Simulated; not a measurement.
# Rb2Cl5V2, a composed functional: a self-consistent calculation at fixed positions

Program: an electronic-structure code (development build), plane waves with its own PAW datasets. The cell is a crystal's, with a point defect. It was generated, and needn't be a real material.

## Input

Lengths are in Å, energies in eV and positions fractional. Keys for the starting density, mixing and convergence are left out.

```yaml
crystal:
  lattice:
    - [6.657567, 0.083531, -0.140768]
    - [-3.256444, 6.029401, 0.028765]
    - [-0.119486, -0.040792, 5.942161]
  atoms:
    - { symbol: Rb, position: [0.329479, 0.68464, 0.743931] }
    - { symbol: Rb, position: [0.66736, 0.347422, 0.243582] }
    - { symbol: Cl, position: [0.188009, 0.342697, 0.290907] }
    - { symbol: Cl, position: [0.851847, 0.145004, 0.752406] }
    - { symbol: Cl, position: [0.705028, 0.8495, 0.257902] }
    - { symbol: Cl, position: [0.849425, 0.679136, 0.763283] }
    - { symbol: Cl, position: [0.299198, 0.148248, 0.761177] }
    - { symbol: V, position: [0.020249, 0.025352, 0.998356] }
    - { symbol: V, position: [0.970699, 0.984472, 0.536118] }
kpoints:
  mp_grid: { grid: [3, 3, 3], shift: [0.0, 0.5, 0.0] }
magnetization:
  spin_polarized: false
scf:
  occupations: { method: cold, width: 0.0451 }
  lower_state_search: "off"
hamiltonian:
  pseudopotentials: { kind: paw }
  xc:
    exchange: { pbe: { weight: 1.0, kappa: 1.152, mu: 0.2758 } }
    correlation: { pbe: { weight: 1.0, beta: 0.0517 } }
basis:
  ecutwfc: 420
```

## Result

- Free energy: -17981.7941 eV per cell, -1997.9771 eV per atom (its zero depends on the PAW datasets)
- Energy extrapolated to zero smearing: -17981.7917 eV per cell
- Valence electrons: 79
- k-points at the start of the run: 14
- Spin: not polarised

Electrons near each atom are the smooth valence density's integral over a sphere (radii in Å: Rb 1.40, Cl 1.28, V 1.40). The spheres may overlap, only waves up to 11 Å⁻¹ are summed, and the values aren't ionic charges.

| Atom | Electrons |
|---|---|
| Rb 1 | 7.46 |
| Rb 2 | 7.45 |
| Cl 3 | 6.26 |
| Cl 4 | 6.54 |
| Cl 5 | 6.36 |
| Cl 6 | 6.34 |
| Cl 7 | 6.42 |
| V 8 | 12.40 |
| V 9 | 12.68 |

Long-wave Fourier components of the smooth valence density, as its integral over the cell times exp(-iG·r), in electrons:

| h k l | d, Å | Re | Im |
|---|---|---|---|
| 0 1 0 | 6.069 | 20.6 | -4.23 |
| 0 0 1 | 5.938 | -0.51 | 8.70 |
| 1 0 0 | 5.894 | 21.4 | 4.58 |
| 1 -1 0 | 5.775 | 26.9 | 5.71 |
| 1 0 -1 | 4.275 | -6.60 | -8.08 |
| 0 1 -1 | 4.272 | 7.61 | -9.14 |
| 0 1 1 | 4.217 | -6.06 | 4.97 |
| 1 -1 -1 | 4.202 | -1.67 | -2.21 |
| 1 0 1 | 4.097 | 6.64 | 4.60 |
| 1 -1 1 | 4.080 | 1.30 | -3.16 |
| 1 1 0 | 3.494 | 15.5 | 0.79 |
| 1 -2 0 | 3.421 | 23.6 | 4.84 |
| 2 -1 0 | 3.326 | 23.4 | 3.08 |
| 1 1 -1 | 3.056 | -1.06 | -10.4 |

This state isn't known to be the ground state.
